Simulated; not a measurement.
# Si2As2Ta2, r2SCAN: a self-consistent calculation at fixed positions

Program: an electronic-structure code (development build), plane waves with its own PAW datasets. The cell is strained, with displaced atoms. It was generated, and needn't be a real material.

## Input

Lengths are in Å, energies in eV and positions fractional. Keys for the starting density, mixing and convergence are left out.

```yaml
crystal:
  lattice:
    - [3.514928, -0.003075, -0.00549]
    - [-0.003075, 3.495427, -0.005792]
    - [-0.012329, -0.013007, 7.827206]
  atoms:
    - { symbol: Si, position: [0.986223, 0.988492, 0.002271] }
    - { symbol: Si, position: [0.50919, 0.510183, 0.001353] }
    - { symbol: As, position: [0.518382, 0.970607, 0.611112] }
    - { symbol: As, position: [0.981183, 0.475392, 0.384637] }
    - { symbol: Ta, position: [0.512187, 0.980619, 0.249887] }
    - { symbol: Ta, position: [0.018607, 0.489098, 0.742307] }
kpoints:
  mp_grid: { grid: [5, 5, 3], shift: [0.5, 0.5, 0.0] }
magnetization:
  spin_polarized: false
scf:
  occupations: { method: fermi_dirac, width: 0.0132 }
  lower_state_search: "off"
hamiltonian:
  pseudopotentials: { kind: paw }
  xc: r2scan
basis:
  ecutwfc: 500
```

## Result

- Free energy: -30899.0261 eV per cell, -5149.8377 eV per atom (its zero depends on the PAW datasets)
- Energy extrapolated to zero smearing: -30899.0261 eV per cell
- Valence electrons: 64
- k-points at the start of the run: 38
- Spin: not polarised

Electrons near each atom are the smooth valence density's integral over a sphere (radii in Å: Si 1.40, As 1.40, Ta 1.40). The spheres may overlap, only waves up to 11 Å⁻¹ are summed, and the values aren't ionic charges.

| Atom | Electrons |
|---|---|
| Si 1 | 3.87 |
| Si 2 | 3.87 |
| As 3 | 14.34 |
| As 4 | 14.33 |
| Ta 5 | 11.40 |
| Ta 6 | 11.32 |

Long-wave Fourier components of the smooth valence density, as its integral over the cell times exp(-iG·r), in electrons:

| h k l | d, Å | Re | Im |
|---|---|---|---|
| 0 0 1 | 7.827 | -15.1 | -0.38 |
| 0 0 2 | 3.914 | -9.73 | -0.84 |
| 1 0 0 | 3.515 | -0.05 | 2.52 |
| 0 1 0 | 3.495 | -0.08 | 0.98 |
| 1 0 -1 | 3.210 | -1.61 | -2.12 |
| 1 0 1 | 3.203 | 1.26 | -1.13 |
| 0 1 -1 | 3.196 | 1.18 | 0.54 |
| 0 1 1 | 3.188 | -0.76 | -0.62 |
| 1 0 -2 | 2.619 | -0.35 | -16.9 |
| 0 1 -2 | 2.611 | -2.58 | 17.3 |
| 1 0 2 | 2.611 | -0.50 | 18.1 |
| 0 0 3 | 2.609 | 11.7 | 0.40 |
| 0 1 2 | 2.603 | 3.49 | -17.4 |
| 1 -1 0 | 2.481 | -26.0 | 4.87 |

This state isn't known to be the ground state.
